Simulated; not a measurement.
# O4Mn2Ir2, r2SCAN +U with spin-orbit coupling: a self-consistent calculation at fixed positions

Program: an electronic-structure code (development build), plane waves with its own PAW datasets. The cell is a known structure type with other elements put in, at an estimated volume. It was generated, and needn't be a real material.

## Input

Lengths are in Å, energies in eV and positions fractional. Keys for the starting density, mixing and convergence are left out.

```yaml
crystal:
  lattice:
    - [2.824532, 0.0, 0.0]
    - [-1.412266, 2.446121, 0.0]
    - [0.0, 0.0, 11.5885]
  atoms:
    - { symbol: O, position: [0.3333, 0.6667, 0.0792] }
    - { symbol: O, position: [0.6666, 0.3333, 0.5792] }
    - { symbol: O, position: [0.3333, 0.6667, 0.4208] }
    - { symbol: O, position: [0.6667, 0.3334, 0.9208] }
    - { symbol: Mn, position: [0.0, 0.0, 0.0], spin: 4.5, spin_axis: [1.0, 0.0, 0.0] }
    - { symbol: Mn, position: [0.0, 0.0, 0.5], spin: 4.5, spin_axis: [1.0, 0.0, 0.0] }
    - { symbol: Ir, position: [0.3333, 0.6667, 0.25], spin: 1, spin_axis: [1.0, 0.0, 0.0] }
    - { symbol: Ir, position: [0.6666, 0.3333, 0.75], spin: 1, spin_axis: [1.0, 0.0, 0.0] }
kpoints:
  mp_grid: { grid: [7, 7, 2], shift: [0.0, 0.0, 0.0] }
magnetization:
  noncollinear: true
  spin_orbit: true
scf:
  occupations: { method: fermi_dirac }
hamiltonian:
  pseudopotentials: { kind: paw_fr }
  xc: r2scan
  hubbard:
    projectors: all-electron-ortho-atomic
    sites: [{ species: Mn, l: d, u_eff: 2.33 }]
basis:
  ecutwfc: 500
```

## Result

- Free energy: -33924.2063 eV per cell, -4240.5258 eV per atom (its zero depends on the PAW datasets)
- Energy extrapolated to zero smearing: -33924.1529 eV per cell
- Valence electrons: 88
- k-points at the start of the run: 98
- Spin: spinor wavefunctions
- Total spin moment of the cell: about (7.0, 0.0, 0.0) μB

Electrons near each atom are the smooth valence density's integral over a sphere (radii in Å: O 0.95, Mn 1.40, Ir 1.40). The spheres may overlap, only waves up to 11 Å⁻¹ are summed, and the values aren't ionic charges. The spin moments are the program's own, under a smooth weight round each atom that overlaps its neighbours', so an atom can show some of a neighbour's spin and they needn't add up to the total.

| Atom | Electrons | Spin moment (x, y, z), μB |
|---|---|---|
| O 1 | 5.97 | 0.65, 0.00, 0.00 |
| O 2 | 5.96 | 0.65, 0.00, 0.00 |
| O 3 | 5.96 | 0.65, 0.00, 0.00 |
| O 4 | 5.97 | 0.65, 0.00, 0.00 |
| Mn 5 | 16.31 | 3.49, 0.00, 0.00 |
| Mn 6 | 16.31 | 3.49, 0.00, 0.00 |
| Ir 7 | 16.16 | -0.20, 0.00, 0.00 |
| Ir 8 | 16.16 | -0.20, 0.00, 0.00 |

Eigenvalues of the Hubbard occupation matrices (spin and orbital together):

- Mn 5 3d: 0.07 0.08 0.08 0.23 0.23 0.72 0.72 0.99 0.99 0.99
- Mn 6 3d: 0.07 0.08 0.08 0.23 0.23 0.72 0.72 0.99 0.99 0.99

Long-wave Fourier components of the smooth valence density, as its integral over the cell times exp(-iG·r), in electrons:

| h k l | d, Å | Re | Im |
|---|---|---|---|
| 0 0 2 | 5.794 | 9.38 | 0.00 |
| 0 0 4 | 2.897 | 32.6 | 0.00 |
| 0 1 0 | 2.446 | 2.55 | 0.00 |
| 1 0 0 | 2.446 | 2.55 | 0.00 |
| 1 -1 0 | 2.446 | 2.55 | 0.00 |
| 0 1 1 | 2.393 | 19.2 | 0.00 |
| 0 1 -1 | 2.393 | -19.2 | 0.00 |
| 1 0 1 | 2.393 | -19.2 | 0.00 |
| 1 0 -1 | 2.393 | 19.2 | 0.01 |
| 1 -1 1 | 2.393 | 19.2 | 0.01 |
| 1 -1 -1 | 2.393 | -19.2 | -0.01 |
| 0 1 2 | 2.253 | 19.8 | 0.00 |
| 0 1 -2 | 2.253 | 19.8 | 0.00 |
| 1 0 2 | 2.253 | 19.8 | 0.00 |

This state isn't known to be the ground state.
